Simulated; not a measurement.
# F12Sb2Co, PBE +U: a self-consistent calculation at fixed positions

Program: an electronic-structure code (development build), plane waves with its own PAW datasets. The cell is a crystal's, with a point defect. It was generated, and needn't be a real material. It carries a charge of +1 e.

## Input

Lengths are in Å, energies in eV and positions fractional. Keys for the starting density, mixing and convergence are left out.

```yaml
crystal:
  lattice:
    - [5.200204, 0.009124, -0.010942]
    - [2.580951, 4.940879, -0.017721]
    - [0.116192, 2.681508, 8.539722]
  atoms:
    - { symbol: F, position: [0.947376, 0.243017, 0.560009], spin: 0.0 }
    - { symbol: F, position: [0.039548, 0.772145, 0.432445], spin: 0.0 }
    - { symbol: F, position: [0.979374, 0.248821, 0.857701], spin: 0.0 }
    - { symbol: F, position: [0.033075, 0.751735, 0.14347], spin: 0.0 }
    - { symbol: Sb, position: [0.233266, 0.995914, 0.760149], spin: 0.0 }
    - { symbol: Sb, position: [0.777838, 0.017096, 0.233099], spin: 0.0 }
    - { symbol: F, position: [0.520143, 0.766572, 0.93357], spin: 0.0 }
    - { symbol: F, position: [0.480505, 0.223588, 0.071353], spin: 0.0 }
    - { symbol: Co, position: [0.504533, 0.504765, 0.500801], spin: 3.0 }
    - { symbol: F, position: [0.474566, 0.788435, 0.628338], spin: 0.0 }
    - { symbol: F, position: [0.531589, 0.219436, 0.371188], spin: 0.0 }
    - { symbol: F, position: [0.039944, 0.764539, 0.790376], spin: 0.0 }
    - { symbol: F, position: [0.937937, 0.249874, 0.196691], spin: 0.0 }
    - { symbol: F, position: [0.398907, 0.245014, 0.685021], spin: 0.0 }
    - { symbol: F, position: [0.592639, 0.775826, 0.314664], spin: 0.0 }
kpoints:
  mp_grid: { grid: [4, 4, 2], shift: [0.5, 0.5, 0.5] }
magnetization:
  spin_polarized: true
scf:
  occupations: { method: fermi_dirac, width: 0.1341 }
  lower_state_search: "off"
hamiltonian:
  pseudopotentials: { kind: paw }
  xc: pbe
  hubbard:
    projectors: all-electron-ortho-atomic
    sites: [{ species: Co, l: d, u: 6.49, j: 0.69 }]
total_charge: 1
basis:
  ecutwfc: 420
```

## Result

- Free energy: -27794.0358 eV per cell, -1852.9357 eV per atom (its zero depends on the PAW datasets)
- Energy extrapolated to zero smearing: -27793.8013 eV per cell
- Valence electrons: 130
- k-points at the start of the run: 16
- Spin: collinear
- Total spin moment of the cell: about 3.1 μB

Electrons near each atom are the smooth valence density's integral over a sphere (radii in Å: F 0.96, Sb 1.40, Co 1.39). The spheres may overlap, only waves up to 11 Å⁻¹ are summed, and the values aren't ionic charges. The spin moments are the program's own, from other spheres that don't overlap.

| Atom | Electrons | Spin moment, μB |
|---|---|---|
| F 1 | 6.69 | 0.03 |
| F 2 | 6.70 | 0.02 |
| F 3 | 6.69 | 0.01 |
| F 4 | 6.69 | 0.00 |
| Sb 5 | 14.10 | 0.00 |
| Sb 6 | 14.42 | 0.00 |
| F 7 | 6.66 | 0.01 |
| F 8 | 6.70 | -0.01 |
| Co 9 | 15.80 | 2.71 |
| F 10 | 6.73 | 0.01 |
| F 11 | 6.71 | 0.01 |
| F 12 | 6.61 | 0.04 |
| F 13 | 6.72 | 0.01 |
| F 14 | 6.73 | 0.02 |
| F 15 | 6.69 | 0.02 |

Eigenvalues of the Hubbard occupation matrices (spin up; spin down):

- Co 9 3d: 0.99 0.99 1.00 1.00 1.00; 0.02 0.05 0.06 0.96 0.99

Long-wave Fourier components of the smooth valence density, as the integral over the cell of the density times exp(-iG·r), in electrons:

| h k l | d, Å | Re | Im |
|---|---|---|---|
| 0 0 1 | 8.547 | -16.2 | -0.27 |
| 0 1 1 | 4.770 | 13.2 | -1.13 |
| 0 1 0 | 4.713 | 15.5 | -0.69 |
| 1 0 0 | 4.564 | -9.89 | 1.14 |
| 1 1 0 | 4.542 | 18.2 | -0.93 |
| 1 1 1 | 4.295 | 14.6 | -1.55 |
| 0 0 2 | 4.273 | -12.5 | -1.71 |
| 1 0 -1 | 4.268 | -13.7 | -0.02 |
| 1 0 1 | 3.821 | 42.8 | -0.70 |
| 1 1 -1 | 3.777 | -41.4 | 2.51 |
| 0 1 2 | 3.772 | -42.4 | 0.51 |
| 0 1 -1 | 3.690 | 14.6 | -0.24 |
| 1 1 2 | 3.384 | 15.3 | -2.50 |
| 1 0 -2 | 3.349 | -17.4 | 0.83 |

This state isn't known to be the ground state.
